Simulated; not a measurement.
# MnF6Cs2Ru, a composed functional: a self-consistent calculation at fixed positions

Program: an electronic-structure code (development build), plane waves with its own PAW datasets. The cell is a known structure type with other elements put in, at an estimated volume. It was generated, and needn't be a real material.

## Input

Lengths are in Å, energies in eV and positions fractional. Keys for the starting density, mixing and convergence are left out.

```yaml
crystal:
  lattice:
    - [0.0, 4.54726187, 4.54726187]
    - [4.54726187, 0.0, 4.54726187]
    - [4.54726187, 4.54726187, 0.0]
  atoms:
    - { symbol: Mn, position: [0.0, 0.0, 0.0] }
    - { symbol: F, position: [0.79, 0.21, 0.21] }
    - { symbol: F, position: [0.21, 0.79, 0.21] }
    - { symbol: F, position: [0.21, 0.79, 0.79] }
    - { symbol: F, position: [0.79, 0.21, 0.79] }
    - { symbol: F, position: [0.21, 0.21, 0.79] }
    - { symbol: F, position: [0.79, 0.79, 0.21] }
    - { symbol: Cs, position: [0.25, 0.25, 0.25] }
    - { symbol: Cs, position: [0.75, 0.75, 0.75] }
    - { symbol: Ru, position: [0.5, 0.5, 0.5] }
kpoints:
  mp_grid: { grid: [4, 4, 4], shift: [0.0, 0.0, 0.0] }
magnetization:
  spin_polarized: false
scf:
  occupations: { method: cold, width: 0.0311 }
  lower_state_search: "off"
hamiltonian:
  pseudopotentials: { kind: paw }
  xc: { exchange: r2scan, correlation: pbesol }
basis:
  ecutwfc: 500
```

## Result

- Free energy: -26067.6153 eV per cell, -2606.7615 eV per atom (its zero depends on the PAW datasets)
- Energy extrapolated to zero smearing: -26067.6093 eV per cell
- Valence electrons: 91
- k-points at the start of the run: 8
- Spin: not polarised

Electrons near each atom are the smooth valence density's integral over a sphere (radii in Å: Mn 1.40, F 0.96, Cs 1.40, Ru 1.40). The spheres may overlap, only waves up to 11 Å⁻¹ are summed, and the values aren't ionic charges.

| Atom | Electrons |
|---|---|
| Mn 1 | 15.42 |
| F 2 | 6.74 |
| F 3 | 6.74 |
| F 4 | 6.74 |
| F 5 | 6.74 |
| F 6 | 6.74 |
| F 7 | 6.74 |
| Cs 8 | 6.69 |
| Cs 9 | 6.69 |
| Ru 10 | 14.36 |

Long-wave Fourier components of the smooth valence density, as its integral over the cell times exp(-iG·r), in electrons:

| h k l | d, Å | Re | Im |
|---|---|---|---|
| 0 0 1 | 5.251 | 9.47 | 0.00 |
| 0 1 0 | 5.251 | 9.47 | 0.00 |
| 1 0 0 | 5.251 | 9.47 | 0.00 |
| 1 1 1 | 5.251 | 9.47 | 0.00 |
| 0 1 1 | 4.547 | 28.4 | 0.00 |
| 1 0 1 | 4.547 | 28.4 | 0.00 |
| 1 1 0 | 4.547 | 28.4 | 0.00 |
| 0 1 -1 | 3.215 | 19.0 | 0.00 |
| 1 0 -1 | 3.215 | 19.0 | 0.00 |
| 1 1 2 | 3.215 | 19.0 | 0.00 |
| 1 -1 0 | 3.215 | 19.0 | 0.00 |
| 1 2 1 | 3.215 | 19.0 | 0.00 |
| 2 1 1 | 3.215 | 19.0 | 0.00 |
| 0 1 2 | 2.742 | -1.21 | 0.00 |

This state isn't known to be the ground state.
